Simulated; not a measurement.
# SrMoHGa, PBE: a self-consistent calculation at fixed positions

Program: an electronic-structure code (development build), plane waves with its own PAW datasets. The cell is a known structure type with other elements put in, then strained and with its atoms displaced. It was generated, and needn't be a real material.

## Input

Lengths are in Å, energies in eV and positions fractional. Keys for the starting density, mixing and convergence are left out.

```yaml
crystal:
  lattice:
    - [4.224405, 0.007131, -0.012793]
    - [-2.106027, 3.612603, 0.066328]
    - [-0.014815, 0.080137, 4.828582]
  atoms:
    - { symbol: Sr, position: [0.018981, 0.98503, 0.003948] }
    - { symbol: Mo, position: [0.295208, 0.66801, 0.446528] }
    - { symbol: H, position: [0.645191, 0.315418, 0.986667] }
    - { symbol: Ga, position: [0.642905, 0.332524, 0.621519] }
kpoints:
  mp_grid: { grid: [5, 5, 4], shift: [0.0, 0.0, 0.0] }
magnetization:
  spin_polarized: false
scf:
  occupations: { method: fermi_dirac }
  lower_state_search: "off"
hamiltonian:
  pseudopotentials: { kind: paw }
  xc: pbe
basis:
  ecutwfc: 420
```

## Result

- Free energy: -12296.5125 eV per cell, -3074.1281 eV per atom (its zero depends on the PAW datasets)
- Energy extrapolated to zero smearing: -12296.4231 eV per cell
- Valence electrons: 38
- k-points at the start of the run: 51
- Spin: not polarised

Electrons near each atom are the smooth valence density's integral over a sphere (radii in Å: Sr 1.40, Mo 1.40, H 0.66, Ga 1.40). The spheres may overlap, only waves up to 11 Å⁻¹ are summed, and the values aren't ionic charges.

| Atom | Electrons |
|---|---|
| Sr 1 | 8.19 |
| Mo 2 | 12.56 |
| H 3 | 0.67 |
| Ga 4 | 12.41 |

Long-wave Fourier components of the smooth valence density, as its integral over the cell times exp(-iG·r), in electrons:

| h k l | d, Å | Re | Im |
|---|---|---|---|
| 0 0 1 | 4.827 | -10.5 | 4.07 |
| 1 0 0 | 3.653 | -3.64 | -1.07 |
| 1 -1 0 | 3.642 | -4.93 | -4.64 |
| 0 1 0 | 3.615 | -4.14 | -0.91 |
| 0 1 1 | 2.940 | 18.5 | -2.79 |
| 1 -1 -1 | 2.938 | 3.91 | 0.09 |
| 1 0 1 | 2.929 | 2.81 | -1.56 |
| 1 0 -1 | 2.897 | 17.1 | 5.02 |
| 1 -1 1 | 2.877 | 18.6 | -1.28 |
| 0 1 -1 | 2.848 | 3.18 | 1.31 |
| 0 0 2 | 2.413 | 9.03 | -4.42 |
| 2 -1 0 | 2.112 | 14.2 | 3.59 |
| 1 1 0 | 2.096 | 14.8 | 2.27 |
| 1 -2 0 | 2.090 | 14.7 | 1.39 |

This state isn't known to be the ground state.
